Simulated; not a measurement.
# HgSeS3Cd, PBE: a self-consistent calculation at fixed positions

Program: an electronic-structure code (development build), plane waves with its own PAW datasets. The cell is a crystal's, with a point defect. It was generated, and needn't be a real material.

## Input

Lengths are in Å, energies in eV and positions fractional. Keys for the starting density, mixing and convergence are left out.

```yaml
crystal:
  lattice:
    - [-0.007346, 0.03495, 4.487943]
    - [5.748024, -5.804863, 2.187902]
    - [5.795866, 5.845359, -2.207379]
  atoms:
    - { symbol: Hg, position: [0.020434, 0.001375, 0.000722] }
    - { symbol: Se, position: [0.342162, 0.029919, 0.268778] }
    - { symbol: S, position: [0.560725, 0.283006, 0.964394] }
    - { symbol: S, position: [0.134369, 0.9357, 0.675713] }
    - { symbol: S, position: [0.872413, 0.674472, 0.023221] }
    - { symbol: Cd, position: [0.794592, 0.519532, 0.509618] }
kpoints:
  mp_grid: { grid: [4, 3, 3], shift: [0.5, 0.5, 0.5] }
magnetization:
  spin_polarized: false
scf:
  occupations: { method: fermi_dirac }
  lower_state_search: "off"
hamiltonian:
  pseudopotentials: { kind: paw }
  xc: pbe
basis:
  ecutwfc: 420
```

## Result

- Free energy: -30234.2189 eV per cell, -5039.0365 eV per atom (its zero depends on the PAW datasets)
- Energy extrapolated to zero smearing: -30233.9028 eV per cell
- Valence electrons: 74
- k-points at the start of the run: 18
- Spin: not polarised

Electrons near each atom are the smooth valence density's integral over a sphere (radii in Å: Hg 1.40, Se 1.40, S 1.32, Cd 1.40). The spheres may overlap, only waves up to 11 Å⁻¹ are summed, and the values aren't ionic charges.

| Atom | Electrons |
|---|---|
| Hg 1 | 18.47 |
| Se 2 | 14.70 |
| S 3 | 4.81 |
| S 4 | 4.79 |
| S 5 | 4.76 |
| Cd 6 | 18.46 |

Long-wave Fourier components of the smooth valence density, as its integral over the cell times exp(-iG·r), in electrons:

| h k l | d, Å | Re | Im |
|---|---|---|---|
| 0 0 1 | 8.241 | 6.34 | -8.65 |
| 0 1 0 | 8.183 | 16.2 | 0.97 |
| 0 1 -1 | 5.842 | 30.7 | 7.70 |
| 0 1 1 | 5.772 | 25.0 | -14.1 |
| 1 0 0 | 4.211 | 14.3 | 3.93 |
| 1 0 -1 | 4.187 | 18.5 | -18.8 |
| 1 1 0 | 4.178 | 2.01 | -23.3 |
| 1 1 -1 | 4.167 | 26.7 | 6.07 |
| 0 0 2 | 4.120 | 23.2 | -1.68 |
| 0 2 0 | 4.091 | 39.1 | -7.60 |
| 0 1 -2 | 3.698 | -20.2 | 0.97 |
| 0 2 -1 | 3.682 | -0.58 | 10.2 |
| 0 1 2 | 3.662 | -11.9 | 5.05 |
| 0 2 1 | 3.647 | -14.5 | -7.21 |

This state isn't known to be the ground state.
